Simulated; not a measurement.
# Yb2Se2, PBE: a self-consistent calculation at fixed positions

Program: an electronic-structure code (development build), plane waves with its own PAW datasets. The cell matches entry 9008774 of the Crystallography Open Database, at 1.033 times its volume per atom.

## Input

Lengths are in Å, energies in eV and positions fractional. Keys for the starting density, mixing and convergence are left out.

```yaml
crystal:
  lattice:
    - [0.0, 2.96578002, 2.96578002]
    - [2.96578002, 0.0, 2.96578002]
    - [5.93156004, 5.93156004, 0.0]
  atoms:
    - { symbol: Yb, position: [0.0, 0.0, 0.0] }
    - { symbol: Yb, position: [0.0, 0.0, 0.5] }
    - { symbol: Se, position: [0.5, 0.5, 0.25] }
    - { symbol: Se, position: [0.5, 0.5, 0.75] }
kpoints:
  mp_grid: { grid: [5, 5, 3], shift: [0.5, 0.5, 0.0] }
magnetization:
  spin_polarized: true
scf:
  occupations: { method: fermi_dirac }
hamiltonian:
  pseudopotentials: { kind: paw }
  xc: pbe
basis:
  ecutwfc: 420
```

## Result

- Free energy: -38535.9542 eV per cell, -9633.9886 eV per atom (its zero depends on the PAW datasets)
- Energy extrapolated to zero smearing: -38535.8970 eV per cell
- Valence electrons: 80
- k-points at the start of the run: 24
- Spin: collinear, with every site's spin moment under 0.01 μB

Electrons near each atom are the smooth valence density's integral over a sphere (radii in Å: Yb 1.40, Se 1.40). The spheres may overlap, only waves up to 11 Å⁻¹ are summed, and the values aren't ionic charges.

| Atom | Electrons |
|---|---|
| Yb 1 | 22.00 |
| Yb 2 | 22.00 |
| Se 3 | 15.17 |
| Se 4 | 15.17 |

Long-wave Fourier components of the smooth valence density, as its integral over the cell times exp(-iG·r), in electrons:

| h k l | d, Å | Re | Im |
|---|---|---|---|
| 0 0 2 | 3.425 | 11.7 | 0.00 |
| 0 1 0 | 3.425 | 11.7 | 0.00 |
| 1 0 0 | 3.425 | 11.7 | 0.00 |
| 1 1 2 | 3.425 | 11.7 | 0.00 |
| 0 1 2 | 2.966 | 54.4 | 0.00 |
| 1 0 2 | 2.966 | 54.4 | 0.00 |
| 1 1 0 | 2.966 | 54.4 | 0.00 |
| 0 1 -2 | 2.097 | 41.4 | 0.00 |
| 1 0 -2 | 2.097 | 41.4 | 0.00 |
| 1 1 4 | 2.097 | 41.4 | 0.00 |
| 1 2 2 | 2.097 | 41.4 | 0.00 |
| 1 -1 0 | 2.097 | 41.4 | 0.00 |
| 2 1 2 | 2.097 | 41.4 | 0.00 |
| 0 1 4 | 1.788 | 7.29 | 0.00 |

This state isn't known to be the ground state.
